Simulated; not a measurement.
# F6TiRb2K, PBE: a self-consistent calculation at fixed positions

Program: an electronic-structure code (development build), plane waves with its own PAW datasets. The cell is strained, with displaced atoms. It was generated, and needn't be a real material.

## Input

Lengths are in Å, energies in eV and positions fractional. Keys for the starting density, mixing and convergence are left out.

```yaml
crystal:
  lattice:
    - [-0.008737, 4.471009, 4.468614]
    - [4.462652, -8.8e-05, 4.459966]
    - [4.470499, 4.470208, -0.007935]
  atoms:
    - { symbol: F, position: [0.811511, 0.23283, 0.190217] }
    - { symbol: F, position: [0.220353, 0.782242, 0.207035] }
    - { symbol: F, position: [0.202494, 0.815551, 0.781313] }
    - { symbol: F, position: [0.810372, 0.226143, 0.752515] }
    - { symbol: F, position: [0.208764, 0.217059, 0.803254] }
    - { symbol: F, position: [0.783545, 0.748561, 0.242406] }
    - { symbol: Ti, position: [0.991432, 0.986609, 0.044054], spin: -1.0 }
    - { symbol: Rb, position: [0.219252, 0.289913, 0.242954] }
    - { symbol: Rb, position: [0.765256, 0.70794, 0.750979] }
    - { symbol: K, position: [0.480794, 0.52418, 0.516831] }
kpoints:
  mp_grid: { grid: [4, 4, 4], shift: [0.5, 0.0, 0.5] }
magnetization:
  spin_polarized: true
scf:
  occupations: { method: gaussian, width: 0.0134 }
  lower_state_search: "off"
hamiltonian:
  pseudopotentials: { kind: paw }
  xc: pbe
basis:
  ecutwfc: 420
```

## Result

- Free energy: -15434.9782 eV per cell, -1543.4978 eV per atom (its zero depends on the PAW datasets)
- Valence electrons: 81
- Spin: collinear
- Total spin moment of the cell: about -1.0 μB

Electrons near each atom are the smooth valence density's integral over a sphere (radii in Å: F 0.96, Ti 1.40, Rb 1.40, K 1.40). The spheres may overlap, only waves up to 11 Å⁻¹ are summed, and the values aren't ionic charges. The spin moments are the program's own, from other spheres that don't overlap.

| Atom | Electrons | Spin moment, μB |
|---|---|---|
| F 1 | 6.77 | 0.01 |
| F 2 | 6.79 | -0.02 |
| F 3 | 6.73 | 0.00 |
| F 4 | 6.70 | -0.01 |
| F 5 | 6.72 | -0.01 |
| F 6 | 6.73 | -0.01 |
| Ti 7 | 12.32 | -0.61 |
| Rb 8 | 7.45 | 0.00 |
| Rb 9 | 7.45 | 0.00 |
| K 10 | 7.93 | 0.00 |

Long-wave Fourier components of the smooth valence density, as the integral over the cell of the density times exp(-iG·r), in electrons:

| h k l | d, Å | Re | Im |
|---|---|---|---|
| 1 0 0 | 5.168 | 15.7 | -0.71 |
| 0 0 1 | 5.167 | 10.6 | -1.46 |
| 0 1 0 | 5.155 | 6.19 | 1.35 |
| 1 1 1 | 5.155 | 11.4 | -0.45 |
| 0 1 1 | 4.471 | 18.3 | -2.19 |
| 1 0 1 | 4.471 | 17.4 | -4.02 |
| 1 1 0 | 4.468 | 16.7 | -5.29 |
| 1 0 -1 | 3.166 | 12.8 | 0.88 |
| 1 -1 0 | 3.162 | 12.7 | 0.31 |
| 1 1 2 | 3.161 | 11.6 | -6.43 |
| 2 1 1 | 3.161 | 12.4 | -0.54 |
| 0 1 -1 | 3.160 | 10.6 | -1.51 |
| 1 2 1 | 3.155 | 11.4 | 0.04 |
| 1 -1 -1 | 2.699 | -1.91 | -0.62 |

This state isn't known to be the ground state.
